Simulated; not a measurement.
# Zn2Ge2Li4, a composed functional: a self-consistent calculation at fixed positions

Program: an electronic-structure code (development build), plane waves with its own PAW datasets. The cell is strained, with displaced atoms. It was generated, and needn't be a real material.

## Input

Lengths are in Å, energies in eV and positions fractional. Keys for the starting density, mixing and convergence are left out.

```yaml
crystal:
  lattice:
    - [-3.095939, -0.025211, 3.088881]
    - [3.087588, -0.018823, 3.08053]
    - [0.006388, 6.255623, -0.044034]
  atoms:
    - { symbol: Zn, position: [0.993179, 0.502894, 0.749233] }
    - { symbol: Zn, position: [0.488228, 0.00215, 0.251776] }
    - { symbol: Ge, position: [0.989212, 0.998004, 0.501775] }
    - { symbol: Ge, position: [0.497219, 0.508814, 0.006732] }
    - { symbol: Li, position: [0.001153, 0.007277, 0.998788] }
    - { symbol: Li, position: [0.50498, 0.499126, 0.486726] }
    - { symbol: Li, position: [0.000974, 0.497555, 0.256741] }
    - { symbol: Li, position: [0.494263, 0.996809, 0.751239] }
kpoints:
  mp_grid: { grid: [4, 4, 3], shift: [0.5, 0.5, 0.5] }
magnetization:
  spin_polarized: false
scf:
  occupations: { method: fermi_dirac, width: 0.0754 }
  lower_state_search: "off"
hamiltonian:
  pseudopotentials: { kind: paw }
  xc:
    exchange: { pbe: { weight: 1.0, kappa: 0.492, mu: 0.181 } }
    correlation: pbesol
basis:
  ecutwfc: 420
```

## Result

- Free energy: -15979.3972 eV per cell, -1997.4246 eV per atom (its zero depends on the PAW datasets)
- Energy extrapolated to zero smearing: -15979.3951 eV per cell
- Valence electrons: 64
- k-points at the start of the run: 24
- Spin: not polarised

Electrons near each atom are the smooth valence density's integral over a sphere (radii in Å: Zn 1.40, Ge 1.40, Li 1.40). The spheres may overlap, only waves up to 11 Å⁻¹ are summed, and the values aren't ionic charges.

| Atom | Electrons |
|---|---|
| Zn 1 | 11.25 |
| Zn 2 | 11.29 |
| Ge 3 | 12.97 |
| Ge 4 | 12.96 |
| Li 5 | 2.73 |
| Li 6 | 2.74 |
| Li 7 | 2.81 |
| Li 8 | 2.78 |

Long-wave Fourier components of the smooth valence density, as the integral over the cell of the density times exp(-iG·r), in electrons:

| h k l | d, Å | Re | Im |
|---|---|---|---|
| 0 0 1 | 6.255 | -0.26 | -0.59 |
| 1 0 0 | 4.373 | 0.00 | 0.23 |
| 0 1 0 | 4.361 | 0.01 | 0.73 |
| 1 0 -1 | 3.603 | -16.3 | -16.1 |
| 0 1 -1 | 3.592 | -16.9 | 14.0 |
| 1 0 1 | 3.565 | -18.3 | 14.1 |
| 0 1 1 | 3.563 | -17.5 | -13.2 |
| 0 0 2 | 3.128 | 2.54 | -0.40 |
| 1 -1 0 | 3.092 | 2.57 | -0.01 |
| 1 1 0 | 3.084 | 2.54 | -0.59 |
| 1 1 -1 | 2.782 | 0.44 | -0.70 |
| 1 -1 -1 | 2.774 | 0.31 | 0.75 |
| 1 -1 1 | 2.769 | 0.04 | -0.13 |
| 1 1 1 | 2.751 | -0.02 | -1.56 |

This state isn't known to be the ground state.
